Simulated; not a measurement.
# Pd2Ru2, a composed functional: a self-consistent calculation at fixed positions

Program: an electronic-structure code (development build), plane waves with its own PAW datasets. The cell is a known structure type with other elements put in, at an estimated volume. It was generated, and needn't be a real material.

## Input

Lengths are in Å, energies in eV and positions fractional. Keys for the starting density, mixing and convergence are left out.

```yaml
crystal:
  lattice:
    - [1.730343, 2.997038, 0.0]
    - [-1.730343, 2.997038, 0.0]
    - [0.0, 0.0, 4.727406]
  atoms:
    - { symbol: Pd, position: [0.0, 0.0, 0.0] }
    - { symbol: Pd, position: [0.0, 0.0, 0.5] }
    - { symbol: Ru, position: [0.3333, 0.3334, 0.25] }
    - { symbol: Ru, position: [0.6666, 0.6667, 0.75] }
kpoints:
  mp_grid: { grid: [4, 4, 3], shift: [0, 0, 0] }
magnetization:
  spin_polarized: false
scf:
  occupations: { method: fermi_dirac }
hamiltonian:
  pseudopotentials: { kind: paw }
  xc:
    exchange: pbe
    correlation: pbe
    exx: { coeff: 0.346, omega: 0.313 }
basis:
  ecutwfc: 420
```

## Result

The hybrid ran on the mesh above. Its free energy and density were then corrected to a 6×6×4 mesh, by adding the change that a PBE run showed between the two meshes.

- Free energy: -25704.7032 eV per cell, -6426.1758 eV per atom (its zero depends on the PAW datasets)
- Valence electrons: 68
- k-points at the start of the run: 14
- Spin: not polarised

Electrons near each atom are the smooth valence density's integral over a sphere (radii in Å: Pd 1.40, Ru 1.40). The spheres may overlap, only waves up to 11 Å⁻¹ are summed, and the values aren't ionic charges.

| Atom | Electrons |
|---|---|
| Pd 1 | 18.81 |
| Pd 2 | 18.81 |
| Ru 3 | 16.11 |
| Ru 4 | 16.11 |

Long-wave Fourier components of the smooth valence density, as its integral over the cell times exp(-iG·r), in electrons:

| h k l | d, Å | Re | Im |
|---|---|---|---|
| 0 1 0 | 2.997 | 13.5 | 0.00 |
| 1 0 0 | 2.997 | 13.5 | 0.00 |
| 1 1 0 | 2.997 | 13.5 | 0.00 |
| 0 1 1 | 2.531 | -14.1 | 0.00 |
| 0 1 -1 | 2.531 | 14.1 | 0.00 |
| 1 0 1 | 2.531 | -14.1 | 0.00 |
| 1 0 -1 | 2.531 | 14.1 | 0.00 |
| 1 1 1 | 2.531 | 14.1 | 0.00 |
| 1 1 -1 | 2.531 | -14.1 | 0.00 |
| 0 0 2 | 2.364 | 3.72 | 0.00 |
| 0 1 2 | 1.856 | 18.0 | 0.00 |
| 0 1 -2 | 1.856 | 18.0 | 0.00 |
| 1 0 2 | 1.856 | 18.0 | 0.00 |
| 1 0 -2 | 1.856 | 18.0 | 0.00 |

This state isn't known to be the ground state.
